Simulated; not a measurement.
# F5AuO2, PBE: a self-consistent calculation at fixed positions

Program: an electronic-structure code (development build), plane waves with its own PAW datasets. The cell is a crystal's, with a point defect. It was generated, and needn't be a real material.

## Input

Lengths are in Å, energies in eV and positions fractional. Keys for the starting density, mixing and convergence are left out.

```yaml
crystal:
  lattice:
    - [4.896358, 0.107054, 0.035607]
    - [-0.928725, 4.869287, 0.015925]
    - [-0.041587, -1.000582, 4.804279]
  atoms:
    - { symbol: F, position: [0.318677, 0.947495, 0.202094] }
    - { symbol: F, position: [0.701271, 0.057462, 0.812576] }
    - { symbol: Au, position: [0.00692, 0.00539, 0.00313] }
    - { symbol: F, position: [0.229043, 0.325939, 0.914119] }
    - { symbol: F, position: [0.780552, 0.67757, 0.089267] }
    - { symbol: O, position: [0.468329, 0.588537, 0.450912] }
    - { symbol: O, position: [0.538548, 0.435456, 0.550688] }
    - { symbol: F, position: [0.913086, 0.239614, 0.322706] }
kpoints:
  mp_grid: { grid: [4, 4, 4], shift: [0.5, 0.5, 0.5] }
magnetization:
  spin_polarized: false
scf:
  occupations: { method: fermi_dirac }
  lower_state_search: "off"
hamiltonian:
  pseudopotentials: { kind: paw }
  xc: pbe
basis:
  ecutwfc: 420
```

## Result

- Free energy: -18310.4706 eV per cell, -2288.8088 eV per atom (its zero depends on the PAW datasets)
- Energy extrapolated to zero smearing: -18310.3458 eV per cell
- Valence electrons: 66
- k-points at the start of the run: 32
- Spin: not polarised

Electrons near each atom are the smooth valence density's integral over a sphere (radii in Å: F 0.96, Au 1.40, O 0.95). The spheres may overlap, only waves up to 11 Å⁻¹ are summed, and the values aren't ionic charges.

| Atom | Electrons |
|---|---|
| F 1 | 6.68 |
| F 2 | 6.72 |
| Au 3 | 18.71 |
| F 4 | 6.67 |
| F 5 | 6.65 |
| O 6 | 6.26 |
| O 7 | 6.26 |
| F 8 | 6.66 |

Long-wave Fourier components of the smooth valence density, as its integral over the cell times exp(-iG·r), in electrons:

| h k l | d, Å | Re | Im |
|---|---|---|---|
| 1 0 0 | 4.826 | 8.07 | 3.11 |
| 0 0 1 | 4.809 | 17.9 | -6.34 |
| 0 1 0 | 4.790 | 12.8 | -6.36 |
| 0 1 -1 | 3.793 | 14.7 | 2.38 |
| 1 -1 0 | 3.732 | 19.3 | 5.73 |
| 1 0 -1 | 3.476 | 21.1 | 2.62 |
| 1 0 1 | 3.341 | 16.4 | -5.73 |
| 1 -1 1 | 3.144 | 6.87 | 0.42 |
| 1 1 0 | 3.143 | 12.2 | -5.80 |
| 0 1 1 | 3.099 | 22.8 | 0.42 |
| 1 1 -1 | 2.842 | 9.61 | 4.49 |
| 1 -1 -1 | 2.785 | 15.8 | -4.74 |
| 1 1 1 | 2.461 | -20.7 | 0.68 |
| 2 0 0 | 2.413 | 1.78 | 4.49 |

This state isn't known to be the ground state.
